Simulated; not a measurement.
# Ga2SiMn3Ho3, r2SCAN: a self-consistent calculation at fixed positions

Program: an electronic-structure code (development build), plane waves with its own PAW datasets. The cell is strained, with displaced atoms. It was generated, and needn't be a real material.

## Input

Lengths are in Å, energies in eV and positions fractional. Keys for the starting density, mixing and convergence are left out.

```yaml
crystal:
  lattice:
    - [3.49817, 6.028669, -0.016902]
    - [-3.435639, 5.992566, -0.058532]
    - [0.025413, -0.026587, 4.257017]
  symmetry: { detect: false, time_reversal: true }
  atoms:
    - { symbol: Ga, position: [0.336585, 0.286641, 0.004289] }
    - { symbol: Ga, position: [0.682993, 0.592033, 0.979192] }
    - { symbol: Si, position: [0.013486, 0.99934, 0.629474] }
    - { symbol: Mn, position: [0.239017, 0.776022, 0.979462], spin: -4.5 }
    - { symbol: Mn, position: [0.754255, 0.982005, 0.997509], spin: -4.5 }
    - { symbol: Mn, position: [0.959139, 0.271044, 0.027096], spin: -4.5 }
    - { symbol: Ho, position: [0.589644, 0.432891, 0.543001], spin: 4.0 }
    - { symbol: Ho, position: [0.462759, 0.021656, 0.528109], spin: 4.0 }
    - { symbol: Ho, position: [0.030569, 0.54442, 0.534959], spin: 4.0 }
kpoints:
  mp_grid: { grid: [3, 3, 4], shift: [0.0, 0.5, 0.0] }
magnetization:
  spin_polarized: true
  magnetic_field: 21.21
scf:
  occupations: { method: fermi_dirac, width: 0.079 }
  lower_state_search: "off"
hamiltonian:
  pseudopotentials: { kind: paw }
  xc: r2scan
basis:
  ecutwfc: 500
```

## Result

- Free energy: -53927.5627 eV per cell, -5991.9514 eV per atom (its zero depends on the PAW datasets)
- Energy extrapolated to zero smearing: -53927.4868 eV per cell
- Valence electrons: 138
- k-points at the start of the run: 19
- Spin: collinear
- Total spin moment of the cell: about 1.1 μB

Electrons near each atom are the smooth valence density's integral over a sphere (radii in Å: Ga 1.40, Si 1.40, Mn 1.40, Ho 1.40). The spheres may overlap, only waves up to 11 Å⁻¹ are summed, and the values aren't ionic charges. The spin moments are the program's own, from other spheres that don't overlap.

| Atom | Electrons | Spin moment, μB |
|---|---|---|
| Ga 1 | 12.43 | 0.06 |
| Ga 2 | 12.74 | 0.03 |
| Si 3 | 3.58 | 0.04 |
| Mn 4 | 14.27 | -3.48 |
| Mn 5 | 14.21 | -3.67 |
| Mn 6 | 14.61 | -3.12 |
| Ho 7 | 18.96 | 3.97 |
| Ho 8 | 18.94 | 3.94 |
| Ho 9 | 18.80 | 4.02 |

Long-wave Fourier components of the smooth valence density, as its integral over the cell times exp(-iG·r), in electrons:

| h k l | d, Å | Re | Im |
|---|---|---|---|
| 1 0 0 | 6.033 | -8.93 | 5.96 |
| 1 1 0 | 6.010 | -9.76 | -0.93 |
| 0 1 0 | 5.979 | -11.9 | -8.56 |
| 0 0 1 | 4.256 | 8.71 | 13.4 |
| 0 1 -1 | 3.495 | 15.7 | 4.08 |
| 1 1 -1 | 3.494 | 16.1 | -7.58 |
| 2 1 0 | 3.485 | 4.63 | 5.84 |
| 1 0 1 | 3.485 | 13.2 | -1.57 |
| 1 0 -1 | 3.471 | 14.1 | 5.70 |
| 1 -1 0 | 3.467 | -14.6 | -8.54 |
| 1 2 0 | 3.453 | -12.1 | 21.0 |
| 1 1 1 | 3.453 | 14.0 | -5.81 |
| 0 1 1 | 3.441 | 9.09 | -2.47 |
| 2 0 0 | 3.017 | 9.36 | -5.75 |

This state isn't known to be the ground state. An open f shell has many self-consistent states, and a run often ends in a higher one.
